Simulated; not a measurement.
# VF6Cs2Tl, r2SCAN: a self-consistent calculation at fixed positions

Program: an electronic-structure code (development build), plane waves with its own PAW datasets. The cell is strained, with displaced atoms. It was generated, and needn't be a real material.

## Input

Lengths are in Å, energies in eV and positions fractional. Keys for the starting density, mixing and convergence are left out.

```yaml
crystal:
  lattice:
    - [-0.007676, 4.718876, 4.715746]
    - [4.720225, -0.00124, 4.70931]
    - [4.72178, 4.713995, -0.002795]
  atoms:
    - { symbol: V, position: [0.009077, 0.983067, 0.999329] }
    - { symbol: F, position: [0.784077, 0.211308, 0.201961] }
    - { symbol: F, position: [0.228099, 0.804994, 0.197833] }
    - { symbol: F, position: [0.2311, 0.794189, 0.793946] }
    - { symbol: F, position: [0.794179, 0.2335, 0.803834] }
    - { symbol: F, position: [0.192002, 0.236486, 0.799159] }
    - { symbol: F, position: [0.800233, 0.81507, 0.202275] }
    - { symbol: Cs, position: [0.249736, 0.249688, 0.228969] }
    - { symbol: Cs, position: [0.743537, 0.75322, 0.754698] }
    - { symbol: Tl, position: [0.508077, 0.509304, 0.504606] }
kpoints:
  mp_grid: { grid: [4, 4, 4], shift: [0.5, 0.0, 0.0] }
magnetization:
  spin_polarized: false
scf:
  occupations: { method: fermi_dirac }
  lower_state_search: "off"
hamiltonian:
  pseudopotentials: { kind: paw }
  xc: r2scan
basis:
  ecutwfc: 500
```

## Result

- Free energy: -30616.2694 eV per cell, -3061.6269 eV per atom (its zero depends on the PAW datasets)
- Energy extrapolated to zero smearing: -30616.0835 eV per cell
- Valence electrons: 86
- k-points at the start of the run: 32
- Spin: not polarised

Electrons near each atom are the smooth valence density's integral over a sphere (radii in Å: V 1.40, F 0.96, Cs 1.40, Tl 1.40). The spheres may overlap, only waves up to 11 Å⁻¹ are summed, and the values aren't ionic charges.

| Atom | Electrons |
|---|---|
| V 1 | 13.06 |
| F 2 | 6.71 |
| F 3 | 6.72 |
| F 4 | 6.75 |
| F 5 | 6.73 |
| F 6 | 6.71 |
| F 7 | 6.77 |
| Cs 8 | 6.67 |
| Cs 9 | 6.67 |
| Tl 10 | 11.12 |

Long-wave Fourier components of the smooth valence density, as its integral over the cell times exp(-iG·r), in electrons:

| h k l | d, Å | Re | Im |
|---|---|---|---|
| 1 0 0 | 5.456 | 9.61 | -0.28 |
| 0 0 1 | 5.448 | 13.6 | 0.41 |
| 0 1 0 | 5.446 | 10.1 | 0.67 |
| 1 1 1 | 5.444 | 12.4 | 0.22 |
| 0 1 1 | 4.725 | 23.4 | -3.93 |
| 1 0 1 | 4.717 | 23.7 | -1.46 |
| 1 1 0 | 4.714 | 23.9 | -2.54 |
| 1 -1 0 | 3.340 | 13.8 | 0.81 |
| 1 0 -1 | 3.340 | 15.4 | -1.33 |
| 1 1 2 | 3.336 | 16.7 | 0.54 |
| 2 1 1 | 3.336 | 15.7 | 1.75 |
| 1 2 1 | 3.334 | 15.5 | 0.28 |
| 0 1 -1 | 3.333 | 15.6 | 2.56 |
| 1 -1 -1 | 2.851 | -0.10 | -0.46 |

This state isn't known to be the ground state.
